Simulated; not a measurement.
# H8Ba4, PBE: a self-consistent calculation at fixed positions

Program: an electronic-structure code (development build), plane waves with its own PAW datasets. The cell matches entry 8103886 of the Crystallography Open Database, at 1.040 times its volume per atom.

## Input

Lengths are in Å, energies in eV and positions fractional. Keys for the starting density, mixing and convergence are left out.

```yaml
crystal:
  lattice:
    - [6.881753, 0.0, 0.0]
    - [0.0, 4.223078, 0.0]
    - [0.0, 0.0, 7.96184]
  atoms:
    - { symbol: H, position: [0.043, 0.25, 0.174] }
    - { symbol: H, position: [0.457, 0.75, 0.674] }
    - { symbol: H, position: [0.543, 0.25, 0.326] }
    - { symbol: H, position: [0.957, 0.75, 0.826] }
    - { symbol: Ba, position: [0.26029, 0.25, 0.88863] }
    - { symbol: Ba, position: [0.23971, 0.75, 0.38863] }
    - { symbol: Ba, position: [0.76029, 0.25, 0.61137] }
    - { symbol: Ba, position: [0.73971, 0.75, 0.11137] }
    - { symbol: H, position: [0.646, 0.25, 0.9135] }
    - { symbol: H, position: [0.854, 0.75, 0.4135] }
    - { symbol: H, position: [0.146, 0.25, 0.5865] }
    - { symbol: H, position: [0.354, 0.75, 0.0865] }
kpoints:
  mp_grid: { grid: [3, 4, 3], shift: [0.0, 0.5, 0.0] }
magnetization:
  spin_polarized: false
scf:
  occupations: { method: fermi_dirac }
  lower_state_search: "off"
hamiltonian:
  pseudopotentials: { kind: paw }
  xc: pbe
basis:
  ecutwfc: 420
```

## Result

- Free energy: -23931.1362 eV per cell, -1994.2614 eV per atom (its zero depends on the PAW datasets)
- Energy extrapolated to zero smearing: -23931.1362 eV per cell
- Valence electrons: 48
- k-points at the start of the run: 8
- Spin: not polarised

Electrons near each atom are the smooth valence density's integral over a sphere (radii in Å: H 0.66, Ba 1.40). The spheres may overlap, only waves up to 11 Å⁻¹ are summed, and the values aren't ionic charges.

| Atom | Electrons |
|---|---|
| H 1 | 0.60 |
| H 2 | 0.60 |
| H 3 | 0.60 |
| H 4 | 0.60 |
| Ba 5 | 7.34 |
| Ba 6 | 7.34 |
| Ba 7 | 7.34 |
| Ba 8 | 7.34 |
| H 9 | 0.65 |
| H 10 | 0.65 |
| H 11 | 0.65 |
| H 12 | 0.65 |

Long-wave Fourier components of the smooth valence density, as its integral over the cell times exp(-iG·r), in electrons:

| h k l | d, Å | Re | Im |
|---|---|---|---|
| 1 0 1 | 5.207 | -1.68 | 0.00 |
| 1 0 -1 | 5.207 | -1.68 | 0.00 |
| 0 0 2 | 3.981 | 3.15 | 0.00 |
| 0 1 1 | 3.731 | 11.0 | 0.00 |
| 0 1 -1 | 3.731 | -11.0 | 0.00 |
| 1 0 2 | 3.446 | 13.5 | 0.00 |
| 1 0 -2 | 3.446 | -13.5 | 0.00 |
| 2 0 0 | 3.441 | -15.0 | 0.00 |
| 1 1 1 | 3.280 | -10.2 | 0.00 |
| 1 1 -1 | 3.280 | -10.2 | 0.00 |
| 1 -1 1 | 3.280 | 10.2 | 0.00 |
| 1 -1 -1 | 3.280 | 10.2 | 0.00 |
| 2 0 1 | 3.159 | -1.02 | 0.00 |
| 2 0 -1 | 3.159 | 1.02 | 0.00 |

This state isn't known to be the ground state.
